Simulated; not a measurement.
# Pr2Rh2K2O6, a composed functional: a self-consistent calculation at fixed positions

Program: an electronic-structure code (development build), plane waves with its own PAW datasets. The cell is a known structure type with other elements put in, at an estimated volume. It was generated, and needn't be a real material.

## Input

Lengths are in Å, energies in eV and positions fractional. Keys for the starting density, mixing and convergence are left out.

```yaml
crystal:
  lattice:
    - [0.0, 3.95432917, 0.0]
    - [6.6255186, -1.97716459, 0.0]
    - [1.92983318, 0.0, -7.12361705]
  atoms:
    - { symbol: Pr, position: [0.65052, 0.30104, 0.91897] }
    - { symbol: Pr, position: [0.34948, 0.69896, 0.08103] }
    - { symbol: Rh, position: [0.00665, 0.0133, 0.22254] }
    - { symbol: Rh, position: [0.99335, 0.9867, 0.77746] }
    - { symbol: K, position: [0.35751, 0.71502, 0.56441] }
    - { symbol: K, position: [0.64249, 0.28498, 0.43559] }
    - { symbol: O, position: [0.8322, 0.6644, 0.867] }
    - { symbol: O, position: [0.1678, 0.3356, 0.133] }
    - { symbol: O, position: [0.4938, 0.9876, 0.8011] }
    - { symbol: O, position: [0.5062, 0.0124, 0.1989] }
    - { symbol: O, position: [0.1515, 0.303, 0.7199] }
    - { symbol: O, position: [0.8485, 0.697, 0.2801] }
kpoints:
  mp_grid: { grid: [5, 3, 3], shift: [0.0, 0.0, 0.0] }
magnetization:
  spin_polarized: false
scf:
  occupations: { method: gaussian, width: 0.0221 }
  lower_state_search: "off"
hamiltonian:
  pseudopotentials: { kind: paw }
  xc:
    exchange: { pbe: { weight: 1.0, kappa: 0.884, mu: 0.1081 } }
    correlation: { pbe: { weight: 1.0, beta: 0.0562 } }
total_charge: -2
basis:
  ecutwfc: 420
```

## Result

- Free energy: -32639.8296 eV per cell, -2719.9858 eV per atom (its zero depends on the PAW datasets)
- Energy extrapolated to zero smearing: -32639.8229 eV per cell
- Valence electrons: 116
- k-points at the start of the run: 23
- Spin: not polarised

Electrons near each atom are the smooth valence density's integral over a sphere (radii in Å: Pr 1.40, Rh 1.40, K 1.40, O 0.95). The spheres may overlap, only waves up to 11 Å⁻¹ are summed, and the values aren't ionic charges.

| Atom | Electrons |
|---|---|
| Pr 1 | 10.62 |
| Pr 2 | 10.62 |
| Rh 3 | 16.78 |
| Rh 4 | 16.78 |
| K 5 | 7.94 |
| K 6 | 7.94 |
| O 7 | 5.64 |
| O 8 | 5.64 |
| O 9 | 5.74 |
| O 10 | 5.74 |
| O 11 | 5.64 |
| O 12 | 5.64 |

Long-wave Fourier components of the smooth valence density, as its integral over the cell times exp(-iG·r), in electrons:

| h k l | d, Å | Re | Im |
|---|---|---|---|
| 0 0 1 | 7.124 | 19.1 | 0.00 |
| 0 1 0 | 6.395 | 22.3 | 0.00 |
| 0 1 1 | 5.532 | 6.32 | 0.00 |
| 0 1 -1 | 4.239 | 0.04 | 0.00 |
| 1 0 0 | 3.778 | 9.86 | 0.00 |
| 1 -1 0 | 3.778 | 9.86 | 0.00 |
| 0 0 2 | 3.562 | -25.2 | 0.00 |
| 0 1 2 | 3.529 | -24.2 | 0.00 |
| 1 0 1 | 3.450 | 1.81 | 0.00 |
| 1 -1 -1 | 3.450 | 1.81 | 0.00 |
| 0 2 1 | 3.252 | -1.24 | 0.00 |
| 1 0 -1 | 3.236 | 3.44 | 0.00 |
| 1 -1 1 | 3.236 | 3.44 | 0.00 |
| 0 2 0 | 3.197 | 0.30 | 0.00 |

This state isn't known to be the ground state.
